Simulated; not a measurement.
# Lu2Ru4, r2SCAN: a self-consistent calculation at fixed positions

Program: an electronic-structure code (development build), plane waves with its own PAW datasets. The cell is a known structure type with other elements put in, at an estimated volume. It was generated, and needn't be a real material.

## Input

Lengths are in Å, energies in eV and positions fractional. Keys for the starting density, mixing and convergence are left out.

```yaml
crystal:
  lattice:
    - [0.0, 3.808184, 3.808184]
    - [3.808184, 0.0, 3.808184]
    - [3.808184, 3.808184, 0.0]
  atoms:
    - { symbol: Lu, position: [0.0, 0.0, 0.0] }
    - { symbol: Lu, position: [0.25, 0.25, 0.25] }
    - { symbol: Ru, position: [0.625, 0.625, 0.625] }
    - { symbol: Ru, position: [0.125, 0.625, 0.625] }
    - { symbol: Ru, position: [0.625, 0.625, 0.125] }
    - { symbol: Ru, position: [0.625, 0.125, 0.625] }
kpoints:
  mp_grid: { grid: [4, 4, 4], shift: [0.0, 0.0, 0.0] }
magnetization:
  spin_polarized: false
scf:
  occupations: { method: fermi_dirac }
  lower_state_search: "off"
hamiltonian:
  pseudopotentials: { kind: paw }
  xc: r2scan
basis:
  ecutwfc: 500
```

## Result

- Free energy: -53052.0526 eV per cell, -8842.0088 eV per atom (its zero depends on the PAW datasets)
- Energy extrapolated to zero smearing: -53051.9215 eV per cell
- Valence electrons: 114
- k-points at the start of the run: 8
- Spin: not polarised

Electrons near each atom are the smooth valence density's integral over a sphere (radii in Å: Lu 1.40, Ru 1.40). The spheres may overlap, only waves up to 11 Å⁻¹ are summed, and the values aren't ionic charges.

| Atom | Electrons |
|---|---|
| Lu 1 | 22.86 |
| Lu 2 | 22.86 |
| Ru 3 | 15.17 |
| Ru 4 | 15.17 |
| Ru 5 | 15.17 |
| Ru 6 | 15.17 |

Long-wave Fourier components of the smooth valence density, as the integral over the cell of the density times exp(-iG·r), in electrons:

| h k l | d, Å | Re | Im |
|---|---|---|---|
| 0 0 1 | 4.397 | 2.80 | -2.80 |
| 0 1 0 | 4.397 | 2.80 | -2.80 |
| 1 0 0 | 4.397 | 2.80 | -2.80 |
| 1 1 1 | 4.397 | 2.80 | 2.80 |
| 0 1 -1 | 2.693 | 31.9 | 0.00 |
| 1 0 -1 | 2.693 | 31.9 | 0.00 |
| 1 1 2 | 2.693 | 31.9 | 0.00 |
| 1 2 1 | 2.693 | 31.9 | 0.00 |
| 1 -1 0 | 2.693 | 31.9 | 0.00 |
| 2 1 1 | 2.693 | 31.9 | 0.00 |
| 0 1 2 | 2.296 | 24.3 | 24.3 |
| 0 2 1 | 2.296 | 24.3 | 24.3 |
| 1 0 2 | 2.296 | 24.3 | 24.3 |
| 1 1 -1 | 2.296 | 24.3 | -24.3 |

This state isn't known to be the ground state.
